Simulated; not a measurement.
# Na2In4, r2SCAN: a self-consistent calculation at fixed positions

Program: an electronic-structure code (development build), plane waves with its own PAW datasets. The cell is a known structure type with other elements put in, at an estimated volume. It was generated, and needn't be a real material.

## Input

Lengths are in Å, energies in eV and positions fractional. Keys for the starting density, mixing and convergence are left out.

```yaml
crystal:
  lattice:
    - [0.0, 4.58424, 4.58424]
    - [4.58424, 0.0, 4.58424]
    - [4.58424, 4.58424, 0.0]
  atoms:
    - { symbol: Na, position: [0.0, 0.0, 0.0] }
    - { symbol: Na, position: [0.25, 0.25, 0.25] }
    - { symbol: In, position: [0.625, 0.625, 0.625] }
    - { symbol: In, position: [0.125, 0.625, 0.625] }
    - { symbol: In, position: [0.625, 0.625, 0.125] }
    - { symbol: In, position: [0.625, 0.125, 0.625] }
kpoints:
  mp_grid: { grid: [4, 4, 4], shift: [0.0, 0.0, 0.0] }
magnetization:
  spin_polarized: false
scf:
  occupations: { method: fermi_dirac }
  lower_state_search: "off"
hamiltonian:
  pseudopotentials: { kind: paw }
  xc: r2scan
basis:
  ecutwfc: 500
```

## Result

- Free energy: -25424.8389 eV per cell, -4237.4731 eV per atom (its zero depends on the PAW datasets)
- Energy extrapolated to zero smearing: -25424.7401 eV per cell
- Valence electrons: 70
- k-points at the start of the run: 8
- Spin: not polarised

Electrons near each atom are the smooth valence density's integral over a sphere (radii in Å: Na 1.40, In 1.40). The spheres may overlap, only waves up to 11 Å⁻¹ are summed, and the values aren't ionic charges.

| Atom | Electrons |
|---|---|
| Na 1 | 8.15 |
| Na 2 | 8.15 |
| In 3 | 11.34 |
| In 4 | 11.34 |
| In 5 | 11.34 |
| In 6 | 11.34 |

Long-wave Fourier components of the smooth valence density, as its integral over the cell times exp(-iG·r), in electrons:

| h k l | d, Å | Re | Im |
|---|---|---|---|
| 0 0 1 | 5.293 | -7.22 | 7.22 |
| 0 1 0 | 5.293 | -7.22 | 7.22 |
| 1 0 0 | 5.293 | -7.22 | 7.22 |
| 1 1 1 | 5.293 | -7.22 | -7.22 |
| 0 1 -1 | 3.241 | 13.6 | 0.00 |
| 1 0 -1 | 3.241 | 13.6 | 0.00 |
| 1 1 2 | 3.241 | 13.6 | 0.00 |
| 1 -1 0 | 3.241 | 13.6 | 0.00 |
| 1 2 1 | 3.241 | 13.6 | 0.00 |
| 2 1 1 | 3.241 | 13.6 | 0.00 |
| 0 1 2 | 2.764 | 16.3 | 16.3 |
| 0 2 1 | 2.764 | 16.3 | 16.3 |
| 1 0 2 | 2.764 | 16.3 | 16.3 |
| 1 1 -1 | 2.764 | 16.3 | -16.3 |

This state isn't known to be the ground state.
